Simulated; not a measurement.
# Si4Ni4U2, PBE +U: a self-consistent calculation at fixed positions

Program: an electronic-structure code (development build), plane waves with its own PAW datasets. The cell matches entry 1534210 of the Crystallography Open Database, at 1.047 times its volume per atom.

## Input

Lengths are in Å, energies in eV and positions fractional. Keys for the starting density, mixing and convergence are left out.

```yaml
crystal:
  lattice:
    - [-4.02264208, 4.02264208, 9.66510594]
    - [2.01132104, -2.01132104, 4.83255297]
    - [2.01132104, 2.01132104, -4.83255297]
  atoms:
    - { symbol: Si, position: [0.1875, 0.375, 0.0] }
    - { symbol: Si, position: [0.6875, 0.375, 0.0] }
    - { symbol: Si, position: [0.3125, 0.625, 0.0] }
    - { symbol: Si, position: [0.8125, 0.625, 0.0] }
    - { symbol: Ni, position: [0.375, 0.25, 0.5], spin: 2.0 }
    - { symbol: Ni, position: [0.875, 0.25, 0.5], spin: 2.0 }
    - { symbol: Ni, position: [0.125, 0.75, 0.5], spin: 2.0 }
    - { symbol: Ni, position: [0.625, 0.75, 0.5], spin: 2.0 }
    - { symbol: U, position: [0.0, 0.0, 0.0], spin: 2.0 }
    - { symbol: U, position: [0.5, 0.0, 0.0], spin: 2.0 }
kpoints:
  mp_grid: { grid: [3, 5, 6], shift: [0.5, 0.0, 0.0] }
magnetization:
  spin_polarized: true
scf:
  occupations: { method: fermi_dirac }
  lower_state_search: full
hamiltonian:
  pseudopotentials: { kind: paw }
  xc: pbe
  hubbard:
    projectors: all-electron-ortho-atomic
    sites:
      - { species: Ni, l: d, u_eff: 6.53 }
      - { species: U, l: f, u_eff: 4.95 }
basis:
  ecutwfc: 420
```

## Result

- Free energy: -54073.5328 eV per cell, -5407.3533 eV per atom (its zero depends on the PAW datasets)
- Energy extrapolated to zero smearing: -54073.4652 eV per cell
- Valence electrons: 116
- k-points at the start of the run: 46 (the crystal's symmetry wasn't imposed)
- Spin: collinear
- Total spin moment of the cell: about 0.0 μB

Electrons near each atom are the smooth valence density's integral over a sphere (radii in Å: Si 1.40, Ni 1.38, U 1.40). The spheres may overlap, only waves up to 11 Å⁻¹ are summed, and the values aren't ionic charges. The spin moments are the program's own, from other spheres that don't overlap.

| Atom | Electrons | Spin moment, μB |
|---|---|---|
| Si 1 | 3.67 | 0.00 |
| Si 2 | 3.67 | 0.00 |
| Si 3 | 3.67 | 0.00 |
| Si 4 | 3.67 | 0.00 |
| Ni 5 | 18.00 | 0.00 |
| Ni 6 | 18.00 | 0.00 |
| Ni 7 | 18.00 | 0.00 |
| Ni 8 | 18.00 | 0.00 |
| U 9 | 10.71 | -1.98 |
| U 10 | 10.71 | 1.98 |

Long-wave Fourier components of the smooth valence density, as the integral over the cell of the density times exp(-iG·r), in electrons:

| h k l | d, Å | Re | Im |
|---|---|---|---|
| 2 1 -1 | 4.833 | -45.6 | 0.00 |
| 0 1 0 | 3.714 | 9.50 | 0.00 |
| 0 1 -1 | 3.714 | 9.50 | 0.00 |
| 2 0 0 | 3.714 | 9.50 | 0.00 |
| 2 0 -1 | 3.714 | 9.50 | 0.00 |
| 0 0 1 | 2.844 | -40.3 | 0.00 |
| 2 -1 0 | 2.844 | -40.2 | 0.00 |
| 2 2 -2 | 2.515 | 9.01 | 0.00 |
| 2 2 -1 | 2.515 | 9.01 | 0.00 |
| 4 1 -2 | 2.515 | 9.01 | 0.00 |
| 4 1 -1 | 2.515 | 9.01 | 0.00 |
| 0 2 -1 | 2.451 | 56.2 | 0.00 |
| 2 1 0 | 2.451 | 56.2 | 0.00 |
| 2 1 -2 | 2.451 | 56.2 | 0.00 |

This state isn't known to be the ground state. An open f shell has many self-consistent states, and a run often ends in a higher one.
